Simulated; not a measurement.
# Mg3Si2, PBE: a self-consistent calculation at fixed positions

Program: an electronic-structure code (development build), plane waves with its own PAW datasets. The cell is a crystal's, with a point defect. It was generated, and needn't be a real material.

## Input

Lengths are in Å, energies in eV and positions fractional. Keys for the starting density, mixing and convergence are left out.

```yaml
crystal:
  lattice:
    - [-3.522364, 6.259787, 3.016701]
    - [3.315359, -0.0935, 2.996697]
    - [3.316416, 3.074198, -0.094557]
  atoms:
    - { symbol: Mg, position: [0.117815, 0.359494, 0.245833] }
    - { symbol: Mg, position: [0.623624, 0.894875, 0.250724] }
    - { symbol: Mg, position: [0.879096, 0.639077, 0.757] }
    - { symbol: Si, position: [0.991034, 0.007218, 0.009561] }
    - { symbol: Si, position: [0.514189, 0.510273, 0.975143] }
kpoints:
  mp_grid: { grid: [3, 5, 5], shift: [0.0, 0.0, 0.0] }
magnetization:
  spin_polarized: false
scf:
  occupations: { method: tetrahedron }
  lower_state_search: "off"
hamiltonian:
  pseudopotentials: { kind: paw }
  xc: pbe
basis:
  ecutwfc: 420
```

## Result

- Free energy: -7041.5609 eV per cell, -1408.3122 eV per atom (its zero depends on the PAW datasets)
- Valence electrons: 38
- k-points at the start of the run: 38
- Spin: not polarised

Electrons near each atom are the smooth valence density's integral over a sphere (radii in Å: Mg 1.40, Si 1.40). The spheres may overlap, only waves up to 11 Å⁻¹ are summed, and the values aren't ionic charges.

| Atom | Electrons |
|---|---|
| Mg 1 | 8.88 |
| Mg 2 | 8.96 |
| Mg 3 | 9.01 |
| Si 4 | 3.26 |
| Si 5 | 3.02 |

Long-wave Fourier components of the smooth valence density, as its integral over the cell times exp(-iG·r), in electrons:

| h k l | d, Å | Re | Im |
|---|---|---|---|
| 1 0 0 | 7.405 | 6.91 | 7.09 |
| 0 1 1 | 3.906 | -7.56 | -6.57 |
| 1 0 1 | 3.792 | -4.58 | 5.38 |
| 0 1 0 | 3.720 | -3.64 | 4.70 |
| 2 0 0 | 3.702 | 4.70 | -7.73 |
| 0 0 1 | 3.699 | 3.99 | -7.48 |
| 1 -1 0 | 3.695 | 3.35 | 7.70 |
| 1 1 1 | 3.552 | 1.71 | 7.35 |
| 1 -1 -1 | 3.365 | -19.3 | -1.23 |
| 2 0 1 | 3.123 | -19.1 | -0.22 |
| 1 1 0 | 3.047 | -19.0 | 0.45 |
| 2 -1 0 | 3.005 | 6.06 | -5.13 |
| 1 0 -1 | 2.974 | 5.15 | -4.40 |
| 2 1 1 | 2.779 | 2.14 | -3.96 |

This state isn't known to be the ground state.
